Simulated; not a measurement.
# Cu4S8Sm4, r2SCAN: a self-consistent calculation at fixed positions

Program: an electronic-structure code (development build), plane waves with its own PAW datasets. The cell is strained, with displaced atoms. It was generated, and needn't be a real material.

## Input

Lengths are in Å, energies in eV and positions fractional. Keys for the starting density, mixing and convergence are left out.

```yaml
crystal:
  lattice:
    - [6.520019, -0.088383, 0.044542]
    - [-0.097069, 6.995986, -0.084067]
    - [-0.952057, -0.0658, 6.428333]
  atoms:
    - { symbol: Cu, position: [0.400596, 0.178022, 0.404065] }
    - { symbol: Cu, position: [0.567913, 0.646456, 0.02101] }
    - { symbol: Cu, position: [0.592069, 0.853224, 0.585545] }
    - { symbol: Cu, position: [0.41104, 0.339641, 0.918937] }
    - { symbol: S, position: [0.380423, 0.604884, 0.729935] }
    - { symbol: S, position: [0.614444, 0.098148, 0.778445] }
    - { symbol: S, position: [0.601019, 0.38599, 0.304239] }
    - { symbol: S, position: [0.40386, 0.880812, 0.248681] }
    - { symbol: S, position: [0.034853, 0.191762, 0.482728] }
    - { symbol: S, position: [0.932391, 0.706868, 0.997118] }
    - { symbol: S, position: [0.922014, 0.747208, 0.500804] }
    - { symbol: S, position: [0.089599, 0.279137, 0.987786] }
    - { symbol: Sm, position: [0.801439, 0.062874, 0.20257] }
    - { symbol: Sm, position: [0.193478, 0.555803, 0.279037] }
    - { symbol: Sm, position: [0.192043, 0.951464, 0.776331] }
    - { symbol: Sm, position: [0.814446, 0.438915, 0.702653] }
kpoints:
  mp_grid: { grid: [3, 3, 3], shift: [0.0, 0.0, 0.5] }
magnetization:
  spin_polarized: false
scf:
  occupations: { method: fermi_dirac, width: 0.0445 }
  lower_state_search: standard
hamiltonian:
  pseudopotentials: { kind: paw }
  xc: r2scan
basis:
  ecutwfc: 500
```

## Result

- Free energy: -66805.4004 eV per cell, -4175.3375 eV per atom (its zero depends on the PAW datasets)
- Energy extrapolated to zero smearing: -66805.2800 eV per cell
- Valence electrons: 188
- k-points at the start of the run: 14
- Spin: not polarised

Electrons near each atom are the smooth valence density's integral over a sphere (radii in Å: Cu 1.40, S 1.32, Sm 1.40). The spheres may overlap, only waves up to 11 Å⁻¹ are summed, and the values aren't ionic charges.

| Atom | Electrons |
|---|---|
| Cu 1 | 18.78 |
| Cu 2 | 18.77 |
| Cu 3 | 18.84 |
| Cu 4 | 18.82 |
| S 5 | 5.61 |
| S 6 | 5.60 |
| S 7 | 5.58 |
| S 8 | 5.51 |
| S 9 | 5.64 |
| S 10 | 5.52 |
| S 11 | 5.50 |
| S 12 | 5.58 |
| Sm 13 | 13.82 |
| Sm 14 | 13.77 |
| Sm 15 | 13.72 |
| Sm 16 | 13.78 |

Long-wave Fourier components of the smooth valence density, as the integral over the cell of the density times exp(-iG·r), in electrons:

| h k l | d, Å | Re | Im |
|---|---|---|---|
| 0 1 0 | 6.992 | -2.20 | -3.78 |
| 1 0 0 | 6.454 | -38.6 | -2.11 |
| 0 0 1 | 6.433 | 1.61 | 5.50 |
| 1 0 -1 | 4.914 | 0.50 | 0.89 |
| 1 -1 0 | 4.817 | 15.0 | 2.16 |
| 0 1 -1 | 4.792 | -17.2 | 2.58 |
| 0 1 1 | 4.679 | -30.1 | 0.28 |
| 1 1 0 | 4.672 | -12.5 | 2.76 |
| 1 0 1 | 4.267 | -8.53 | -4.96 |
| 1 -1 -1 | 4.030 | 9.20 | 0.00 |
| 1 1 -1 | 4.011 | -0.90 | 0.85 |
| 1 -1 1 | 3.702 | 41.1 | 7.26 |
| 1 1 1 | 3.585 | 50.2 | -0.70 |
| 0 2 0 | 3.496 | -4.17 | -1.76 |

This state isn't known to be the ground state. Spin polarisation was switched off, and a magnetic state may lie much lower.
